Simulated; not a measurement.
# S2TmRb, r2SCAN with spin-orbit coupling: a self-consistent calculation at fixed positions

Program: an electronic-structure code (development build), plane waves with its own PAW datasets. The cell is a known structure type with other elements put in, then strained and with its atoms displaced. It was generated, and needn't be a real material.

## Input

Lengths are in Å, energies in eV and positions fractional. Keys for the starting density, mixing and convergence are left out.

```yaml
crystal:
  lattice:
    - [3.942026, 0.018043, 0.005544]
    - [-1.955387, 3.373404, -0.018991]
    - [7.1e-05, -2.290377, 7.429199]
  atoms:
    - { symbol: S, position: [0.250952, 0.510857, 0.700599] }
    - { symbol: S, position: [0.80071, 0.576046, 0.279556] }
    - { symbol: Tm, position: [0.518638, 0.040271, 0.501224], spin: 2, spin_axis: [-0.87486, 0.31019, 0.37202] }
    - { symbol: Rb, position: [0.038967, 0.007482, 0.00316] }
kpoints:
  mp_grid: { grid: [5, 6, 3], shift: [0.5, 0.5, 0.5] }
magnetization:
  noncollinear: true
  spin_orbit: true
scf:
  occupations: { method: fermi_dirac, width: 0.0146 }
hamiltonian:
  pseudopotentials: { kind: paw_fr }
  xc: r2scan
basis:
  ecutwfc: 500
```

## Result

- Free energy: -17992.8718 eV per cell, -4498.2179 eV per atom (its zero depends on the PAW datasets)
- Energy extrapolated to zero smearing: -17992.8718 eV per cell
- Valence electrons: 44
- k-points at the start of the run: 90
- Spin: spinor wavefunctions
- Total spin moment of the cell: about (-1.7, 0.6, 0.7) μB

Electrons near each atom are the smooth valence density's integral over a sphere (radii in Å: S 1.32, Tm 1.40, Rb 1.40). The spheres may overlap, only waves up to 11 Å⁻¹ are summed, and the values aren't ionic charges. The spin moments are the program's own, under a smooth weight round each atom that overlaps its neighbours', so an atom can show some of a neighbour's spin and they needn't add up to the total.

| Atom | Electrons | Spin moment (x, y, z), μB |
|---|---|---|
| S 1 | 5.45 | -0.02, 0.01, 0.01 |
| S 2 | 5.41 | -0.03, 0.01, 0.01 |
| Tm 3 | 20.66 | -1.56, 0.56, 0.67 |
| Rb 4 | 7.56 | 0.00, 0.00, 0.00 |

Long-wave Fourier components of the smooth valence density, as its integral over the cell times exp(-iG·r), in electrons:

| h k l | d, Å | Re | Im |
|---|---|---|---|
| 0 0 1 | 7.418 | -16.1 | -0.18 |
| 0 0 2 | 3.709 | 16.2 | -1.27 |
| 1 0 0 | 3.379 | -10.8 | 0.60 |
| 1 -1 0 | 3.350 | -11.4 | -3.14 |
| 0 1 -1 | 3.349 | -11.0 | 3.78 |
| 1 0 -1 | 3.271 | 14.7 | -1.43 |
| 1 -1 1 | 3.251 | 14.7 | 0.05 |
| 0 1 0 | 3.227 | 14.5 | -2.67 |
| 1 0 1 | 2.910 | 23.8 | -3.42 |
| 0 1 -2 | 2.902 | 23.4 | -5.56 |
| 1 -1 -1 | 2.887 | 23.8 | 1.70 |
| 1 0 -2 | 2.715 | -9.61 | 0.31 |
| 1 -1 2 | 2.708 | -9.14 | -2.15 |
| 0 1 1 | 2.681 | -8.65 | 3.12 |

This state isn't known to be the ground state. An open f shell has many self-consistent states, and a run often ends in a higher one.
